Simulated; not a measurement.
# WSe6Sr2, a composed functional: a self-consistent calculation at fixed positions

Program: an electronic-structure code (development build), plane waves with its own PAW datasets. The cell is a known structure type with other elements put in, at an estimated volume. It was generated, and needn't be a real material.

## Input

Lengths are in Å, energies in eV and positions fractional. Keys for the starting density, mixing and convergence are left out.

```yaml
crystal:
  lattice:
    - [0.0, 4.905935, 4.905935]
    - [4.905935, 0.0, 4.905935]
    - [4.905935, 4.905935, 0.0]
  atoms:
    - { symbol: W, position: [0.0, 0.0, 0.0] }
    - { symbol: Se, position: [0.76322, 0.23678, 0.23678] }
    - { symbol: Se, position: [0.23678, 0.76322, 0.23678] }
    - { symbol: Se, position: [0.23678, 0.76322, 0.76322] }
    - { symbol: Se, position: [0.76322, 0.23678, 0.76322] }
    - { symbol: Se, position: [0.23678, 0.23678, 0.76322] }
    - { symbol: Se, position: [0.76322, 0.76322, 0.23678] }
    - { symbol: Sr, position: [0.25, 0.25, 0.25] }
    - { symbol: Sr, position: [0.75, 0.75, 0.75] }
kpoints:
  mp_grid: { grid: [3, 3, 3], shift: [0.0, 0.0, 0.0] }
magnetization:
  spin_polarized: false
scf:
  occupations: { method: fermi_dirac }
  lower_state_search: "off"
hamiltonian:
  pseudopotentials: { kind: paw }
  xc: { exchange: r2scan, correlation: pbesol }
basis:
  ecutwfc: 500
```

## Result

- Free energy: -50444.3796 eV per cell, -5604.9311 eV per atom (its zero depends on the PAW datasets)
- Energy extrapolated to zero smearing: -50444.2539 eV per cell
- Valence electrons: 130
- k-points at the start of the run: 4
- Spin: not polarised

Electrons near each atom are the smooth valence density's integral over a sphere (radii in Å: W 1.40, Se 1.40, Sr 1.40). The spheres may overlap, only waves up to 11 Å⁻¹ are summed, and the values aren't ionic charges.

| Atom | Electrons |
|---|---|
| W 1 | 13.08 |
| Se 2 | 15.22 |
| Se 3 | 15.22 |
| Se 4 | 15.22 |
| Se 5 | 15.22 |
| Se 6 | 15.22 |
| Se 7 | 15.22 |
| Sr 8 | 7.89 |
| Sr 9 | 7.89 |

Long-wave Fourier components of the smooth valence density, as its integral over the cell times exp(-iG·r), in electrons:

| h k l | d, Å | Re | Im |
|---|---|---|---|
| 0 1 0 | 5.665 | 18.3 | 0.00 |
| 1 0 0 | 5.665 | 18.3 | 0.00 |
| 1 1 1 | 5.665 | 18.3 | 0.00 |
| 0 0 1 | 5.665 | 18.3 | 0.00 |
| 0 1 1 | 4.906 | 24.6 | 0.00 |
| 1 0 1 | 4.906 | 24.6 | 0.00 |
| 1 1 0 | 4.906 | 24.6 | 0.00 |
| 1 2 1 | 3.469 | -4.18 | 0.00 |
| 1 -1 0 | 3.469 | -4.18 | 0.00 |
| 2 1 1 | 3.469 | -4.18 | 0.00 |
| 0 1 -1 | 3.469 | -4.18 | 0.00 |
| 1 0 -1 | 3.469 | -4.18 | 0.00 |
| 1 1 2 | 3.469 | -4.18 | 0.00 |
| 0 2 1 | 2.958 | 5.41 | 0.00 |

This state isn't known to be the ground state.
